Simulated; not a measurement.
# Re4Tb2, a composed functional: a self-consistent calculation at fixed positions

Program: an electronic-structure code (development build), plane waves with its own PAW datasets. The cell is a known structure type with other elements put in, then strained and with its atoms displaced. It was generated, and needn't be a real material.

## Input

Lengths are in Å, energies in eV and positions fractional. Keys for the starting density, mixing and convergence are left out.

```yaml
crystal:
  lattice:
    - [0.008087, 3.916354, 3.972069]
    - [3.95961, 0.004971, 3.975185]
    - [3.945165, 3.905026, 0.019415]
  atoms:
    - { symbol: Re, position: [0.672088, 0.584363, 0.640917] }
    - { symbol: Re, position: [0.089273, 0.626803, 0.609378] }
    - { symbol: Re, position: [0.664808, 0.61693, 0.114209] }
    - { symbol: Re, position: [0.660111, 0.162125, 0.551433] }
    - { symbol: Tb, position: [0.974205, 0.957259, 0.043932] }
    - { symbol: Tb, position: [0.28304, 0.235389, 0.289811] }
kpoints:
  mp_grid: { grid: [4, 4, 4], shift: [0.5, 0.5, 0.5] }
magnetization:
  spin_polarized: false
scf:
  occupations: { method: fermi_dirac }
  lower_state_search: "off"
hamiltonian:
  pseudopotentials: { kind: paw }
  xc: { exchange: { pbe: 0.5, b88: 0.5 }, correlation: lyp }
basis:
  ecutwfc: 420
```

## Result

- Free energy: -63384.7729 eV per cell, -10564.1288 eV per atom (its zero depends on the PAW datasets)
- Energy extrapolated to zero smearing: -63384.2002 eV per cell
- Valence electrons: 98
- k-points at the start of the run: 32
- Spin: not polarised

Electrons near each atom are the smooth valence density's integral over a sphere (radii in Å: Re 1.40, Tb 1.40). The spheres may overlap, only waves up to 11 Å⁻¹ are summed, and the values aren't ionic charges.

| Atom | Electrons |
|---|---|
| Re 1 | 13.81 |
| Re 2 | 13.82 |
| Re 3 | 13.73 |
| Re 4 | 13.74 |
| Tb 5 | 17.04 |
| Tb 6 | 17.00 |

Long-wave Fourier components of the smooth valence density, as its integral over the cell times exp(-iG·r), in electrons:

| h k l | d, Å | Re | Im |
|---|---|---|---|
| 1 1 1 | 4.562 | 6.99 | -2.17 |
| 0 1 0 | 4.554 | -4.55 | 0.94 |
| 1 0 0 | 4.550 | 4.06 | 11.3 |
| 0 0 1 | 4.532 | -7.60 | -6.41 |
| 1 1 0 | 3.964 | -1.33 | 6.37 |
| 0 1 1 | 3.948 | -0.91 | 1.92 |
| 1 0 1 | 3.908 | -1.61 | 4.93 |
| 1 2 1 | 2.805 | 20.5 | 4.16 |
| 1 0 -1 | 2.789 | 19.4 | 0.17 |
| 2 1 1 | 2.789 | 20.6 | -7.63 |
| 1 -1 0 | 2.780 | 20.0 | -12.6 |
| 0 1 -1 | 2.777 | 20.8 | 16.2 |
| 1 1 2 | 2.775 | 18.5 | 1.10 |
| 2 2 1 | 2.392 | 12.2 | -10.1 |

This state isn't known to be the ground state.
